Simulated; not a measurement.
# Ca2Cr4O8, r2SCAN: a self-consistent calculation at fixed positions

Program: an electronic-structure code (development build), plane waves with its own PAW datasets. The cell is a known structure type with other elements put in, at an estimated volume. It was generated, and needn't be a real material.

## Input

Lengths are in Å, energies in eV and positions fractional. Keys for the starting density, mixing and convergence are left out.

```yaml
crystal:
  lattice:
    - [0.0, 4.405988, 4.405988]
    - [4.405988, 0.0, 4.405988]
    - [4.405988, 4.405988, 0.0]
  atoms:
    - { symbol: Ca, position: [0.0, 0.0, 0.0] }
    - { symbol: Ca, position: [0.25, 0.25, 0.25] }
    - { symbol: Cr, position: [0.625, 0.625, 0.625] }
    - { symbol: Cr, position: [0.125, 0.625, 0.625] }
    - { symbol: Cr, position: [0.625, 0.625, 0.125] }
    - { symbol: Cr, position: [0.625, 0.125, 0.625] }
    - { symbol: O, position: [0.39, 0.39, 0.39] }
    - { symbol: O, position: [0.42, 0.86, 0.86] }
    - { symbol: O, position: [0.39, 0.39, 0.83] }
    - { symbol: O, position: [0.86, 0.42, 0.86] }
    - { symbol: O, position: [0.83, 0.39, 0.39] }
    - { symbol: O, position: [0.86, 0.86, 0.86] }
    - { symbol: O, position: [0.39, 0.83, 0.39] }
    - { symbol: O, position: [0.86, 0.86, 0.42] }
kpoints:
  mp_grid: { grid: [4, 4, 4], shift: [0.0, 0.0, 0.0] }
magnetization:
  spin_polarized: false
scf:
  occupations: { method: fermi_dirac }
  lower_state_search: "off"
hamiltonian:
  pseudopotentials: { kind: paw }
  xc: r2scan
basis:
  ecutwfc: 500
```

## Result

- Free energy: -21728.5382 eV per cell, -1552.0384 eV per atom (its zero depends on the PAW datasets)
- Energy extrapolated to zero smearing: -21728.1441 eV per cell
- Valence electrons: 124
- k-points at the start of the run: 8
- Spin: not polarised

Electrons near each atom are the smooth valence density's integral over a sphere (radii in Å: Ca 1.40, Cr 1.40, O 0.95). The spheres may overlap, only waves up to 11 Å⁻¹ are summed, and the values aren't ionic charges.

| Atom | Electrons |
|---|---|
| Ca 1 | 8.91 |
| Ca 2 | 8.91 |
| Cr 3 | 13.52 |
| Cr 4 | 13.52 |
| Cr 5 | 13.52 |
| Cr 6 | 13.52 |
| O 7 | 5.71 |
| O 8 | 5.71 |
| O 9 | 5.71 |
| O 10 | 5.71 |
| O 11 | 5.71 |
| O 12 | 5.71 |
| O 13 | 5.71 |
| O 14 | 5.71 |

Long-wave Fourier components of the smooth valence density, as its integral over the cell times exp(-iG·r), in electrons:

| h k l | d, Å | Re | Im |
|---|---|---|---|
| 0 0 1 | 5.088 | -13.2 | 13.2 |
| 0 1 0 | 5.088 | -13.2 | 13.2 |
| 1 0 0 | 5.088 | -13.2 | 13.2 |
| 1 1 1 | 5.088 | -13.2 | -13.2 |
| 0 1 -1 | 3.115 | 13.0 | 0.00 |
| 1 0 -1 | 3.115 | 13.0 | 0.00 |
| 1 1 2 | 3.115 | 13.0 | 0.00 |
| 1 2 1 | 3.115 | 13.0 | 0.00 |
| 1 -1 0 | 3.115 | 13.0 | 0.00 |
| 2 1 1 | 3.115 | 13.0 | 0.00 |
| 0 1 2 | 2.657 | 16.1 | 16.1 |
| 0 2 1 | 2.657 | 16.1 | 16.1 |
| 1 0 2 | 2.657 | 16.1 | 16.1 |
| 1 1 -1 | 2.657 | 16.1 | -16.1 |

This state isn't known to be the ground state.
